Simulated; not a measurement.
# SmBPd3, r2SCAN: a self-consistent calculation at fixed positions

Program: an electronic-structure code (development build), plane waves with its own PAW datasets. The cell is strained, with displaced atoms. It was generated, and needn't be a real material.

## Input

Lengths are in Å, energies in eV and positions fractional. Keys for the starting density, mixing and convergence are left out.

```yaml
crystal:
  lattice:
    - [4.045951, -0.013269, 0.037856]
    - [-0.013269, 4.032964, -0.028491]
    - [0.037856, -0.028491, 4.068176]
  atoms:
    - { symbol: Sm, position: [0.964571, 0.013155, 0.001723] }
    - { symbol: B, position: [0.435667, 0.455956, 0.509591] }
    - { symbol: Pd, position: [0.000276, 0.481032, 0.537973] }
    - { symbol: Pd, position: [0.543085, 0.001241, 0.487762] }
    - { symbol: Pd, position: [0.465495, 0.471725, 0.029427] }
kpoints:
  mp_grid: { grid: [5, 5, 5], shift: [0.0, 0.5, 0.0] }
magnetization:
  spin_polarized: false
scf:
  occupations: { method: fermi_dirac, width: 0.016 }
  lower_state_search: standard
hamiltonian:
  pseudopotentials: { kind: paw }
  xc: r2scan
basis:
  ecutwfc: 500
```

## Result

- Free energy: -29366.7465 eV per cell, -5873.3493 eV per atom (its zero depends on the PAW datasets)
- Energy extrapolated to zero smearing: -29366.7448 eV per cell
- Valence electrons: 73
- k-points at the start of the run: 63
- Spin: not polarised

Electrons near each atom are the smooth valence density's integral over a sphere (radii in Å: Sm 1.40, B 1.15, Pd 1.40). The spheres may overlap, only waves up to 11 Å⁻¹ are summed, and the values aren't ionic charges.

| Atom | Electrons |
|---|---|
| Sm 1 | 14.10 |
| B 2 | 4.10 |
| Pd 3 | 18.05 |
| Pd 4 | 17.97 |
| Pd 5 | 17.93 |

Long-wave Fourier components of the smooth valence density, as its integral over the cell times exp(-iG·r), in electrons:

| h k l | d, Å | Re | Im |
|---|---|---|---|
| 0 0 1 | 4.067 | -4.71 | -0.35 |
| 1 0 0 | 4.045 | -4.19 | 2.36 |
| 0 1 0 | 4.033 | -4.56 | -5.73 |
| 1 0 1 | 2.895 | -1.75 | 2.44 |
| 0 1 -1 | 2.884 | -1.69 | 0.75 |
| 1 -1 0 | 2.865 | -1.59 | 7.44 |
| 1 1 0 | 2.847 | -2.39 | 8.11 |
| 0 1 1 | 2.844 | -1.80 | -2.48 |
| 1 0 -1 | 2.842 | -1.50 | -8.29 |
| 1 -1 1 | 2.368 | 32.4 | -4.50 |
| 1 1 1 | 2.336 | 32.7 | -0.79 |
| 1 1 -1 | 2.329 | 30.4 | 5.31 |
| 1 -1 -1 | 2.317 | 31.6 | 1.89 |
| 0 0 2 | 2.034 | 27.0 | -5.22 |

This state isn't known to be the ground state.
